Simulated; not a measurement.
# S4Cu2, LDA +U: a self-consistent calculation at fixed positions

Program: an electronic-structure code (development build), plane waves with its own PAW datasets. The cell is a known structure type with other elements put in, at an estimated volume. It was generated, and needn't be a real material. It carries a charge of -2 e.

## Input

Lengths are in Å, energies in eV and positions fractional. Keys for the starting density, mixing and convergence are left out.

```yaml
crystal:
  lattice:
    - [0.0, 5.77368, 0.0]
    - [-1.666719, 2.88684, 5.200586]
    - [1.666719, 2.88684, 5.200586]
  atoms:
    - { symbol: S, position: [0.2949, 0.3717, 0.3718] }
    - { symbol: S, position: [0.7949, 0.8717, 0.8718] }
    - { symbol: S, position: [0.2051, 0.1283, 0.1282] }
    - { symbol: S, position: [0.7051, 0.6283, 0.6282] }
    - { symbol: Cu, position: [0.0, 0.0, 0.0] }
    - { symbol: Cu, position: [0.5, 0.5, 0.5] }
kpoints:
  mp_grid: { grid: [4, 6, 6], shift: [0.5, 0.5, 0.5] }
magnetization:
  spin_polarized: true
scf:
  occupations: { method: fermi_dirac }
hamiltonian:
  pseudopotentials: { kind: paw }
  xc: lda
  hubbard:
    projectors: all-electron-ortho-atomic
    sites: [{ species: Cu, l: d, u_eff: 1.89 }]
    double_counting: amf
total_charge: -2
basis:
  ecutwfc: 420
```

## Result

- Free energy: -16571.2029 eV per cell, -2761.8671 eV per atom (its zero depends on the PAW datasets)
- Energy extrapolated to zero smearing: -16571.1238 eV per cell
- Valence electrons: 64
- k-points at the start of the run: 72
- Spin: collinear, with every site's spin moment under 0.01 μB

Electrons near each atom are the smooth valence density's integral over a sphere (radii in Å: S 1.32, Cu 1.40). The spheres may overlap, only waves up to 11 Å⁻¹ are summed, and the values aren't ionic charges.

| Atom | Electrons |
|---|---|
| S 1 | 5.43 |
| S 2 | 5.43 |
| S 3 | 5.43 |
| S 4 | 5.43 |
| Cu 5 | 19.16 |
| Cu 6 | 19.16 |

Long-wave Fourier components of the smooth valence density, as the integral over the cell of the density times exp(-iG·r), in electrons:

| h k l | d, Å | Re | Im |
|---|---|---|---|
| 0 1 1 | 5.201 | 33.6 | 0.00 |
| 1 0 1 | 2.887 | 23.6 | 0.00 |
| 1 1 0 | 2.887 | 23.6 | 0.00 |
| 2 1 1 | 2.887 | 23.6 | 0.00 |
| 0 2 2 | 2.600 | 19.2 | 0.00 |
| 1 0 -1 | 2.524 | 33.1 | 0.00 |
| 1 1 2 | 2.524 | 20.4 | 0.00 |
| 1 2 1 | 2.524 | 20.4 | 0.00 |
| 1 -1 0 | 2.524 | 33.1 | 0.00 |
| 2 0 0 | 2.524 | 20.4 | 0.00 |
| 2 2 2 | 2.524 | 33.1 | 0.00 |
| 1 2 3 | 1.932 | 23.6 | 0.00 |
| 1 3 2 | 1.932 | 23.6 | 0.00 |
| 1 -2 -1 | 1.932 | 23.3 | 0.00 |

This state isn't known to be the ground state.
